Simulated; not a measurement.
# LaFeGe3, a composed functional: a self-consistent calculation at fixed positions

Program: an electronic-structure code (development build), plane waves with its own PAW datasets. The cell is strained, with displaced atoms. It was generated, and needn't be a real material.

## Input

Lengths are in Å, energies in eV and positions fractional. Keys for the starting density, mixing and convergence are left out.

```yaml
crystal:
  lattice:
    - [0.015419, 4.328344, 0.009812]
    - [4.240202, 0.015419, -0.010731]
    - [2.140067, 2.160676, -4.812806]
  atoms:
    - { symbol: La, position: [0.003467, 0.989908, 0.008732] }
    - { symbol: Fe, position: [0.631958, 0.661245, 0.666807] }
    - { symbol: Ge, position: [0.425102, 0.438484, 0.132747] }
    - { symbol: Ge, position: [0.777127, 0.269818, 0.501662] }
    - { symbol: Ge, position: [0.256291, 0.772853, 0.465462] }
kpoints:
  mp_grid: { grid: [3, 3, 3], shift: [0, 0, 0] }
magnetization:
  spin_polarized: false
scf:
  occupations: { method: fermi_dirac, width: 0.0462 }
hamiltonian:
  pseudopotentials: { kind: paw }
  xc: { exchange: pbesol, correlation: pbesol, exx: { coeff: 0.167 } }
basis:
  ecutwfc: 420
```

## Result

The hybrid ran on the mesh above. Its free energy and density were then corrected to a 5×5×4 mesh, by adding the change that a PBEsol run showed between the two meshes.

- Free energy: -23421.7496 eV per cell, -4684.3499 eV per atom (its zero depends on the PAW datasets)
- Valence electrons: 69
- k-points at the start of the run: 14
- Spin: not polarised

Electrons near each atom are the smooth valence density's integral over a sphere (radii in Å: La 1.40, Fe 1.40, Ge 1.40). The spheres may overlap, only waves up to 11 Å⁻¹ are summed, and the values aren't ionic charges.

| Atom | Electrons |
|---|---|
| La 1 | 8.30 |
| Fe 2 | 16.37 |
| Ge 3 | 13.22 |
| Ge 4 | 13.24 |
| Ge 5 | 13.20 |

Long-wave Fourier components of the smooth valence density, as its integral over the cell times exp(-iG·r), in electrons:

| h k l | d, Å | Re | Im |
|---|---|---|---|
| 0 0 1 | 4.812 | -15.3 | 0.52 |
| 1 0 0 | 3.954 | -11.5 | 4.43 |
| 1 0 1 | 3.941 | -12.4 | -9.12 |
| 0 1 1 | 3.888 | -8.02 | -6.86 |
| 0 1 0 | 3.873 | -11.2 | 7.34 |
| 1 1 1 | 3.040 | 5.99 | 5.70 |
| 1 -1 0 | 3.018 | 5.66 | 2.03 |
| 1 0 -1 | 2.583 | 11.6 | -6.32 |
| 1 0 2 | 2.572 | 14.8 | 10.6 |
| 1 1 2 | 2.571 | 18.5 | 0.28 |
| 1 1 0 | 2.570 | 22.9 | -7.39 |
| 1 -1 -1 | 2.565 | 22.2 | -4.18 |
| 0 1 2 | 2.565 | 6.95 | 8.36 |
| 0 1 -1 | 2.552 | 8.03 | -7.01 |

This state isn't known to be the ground state.
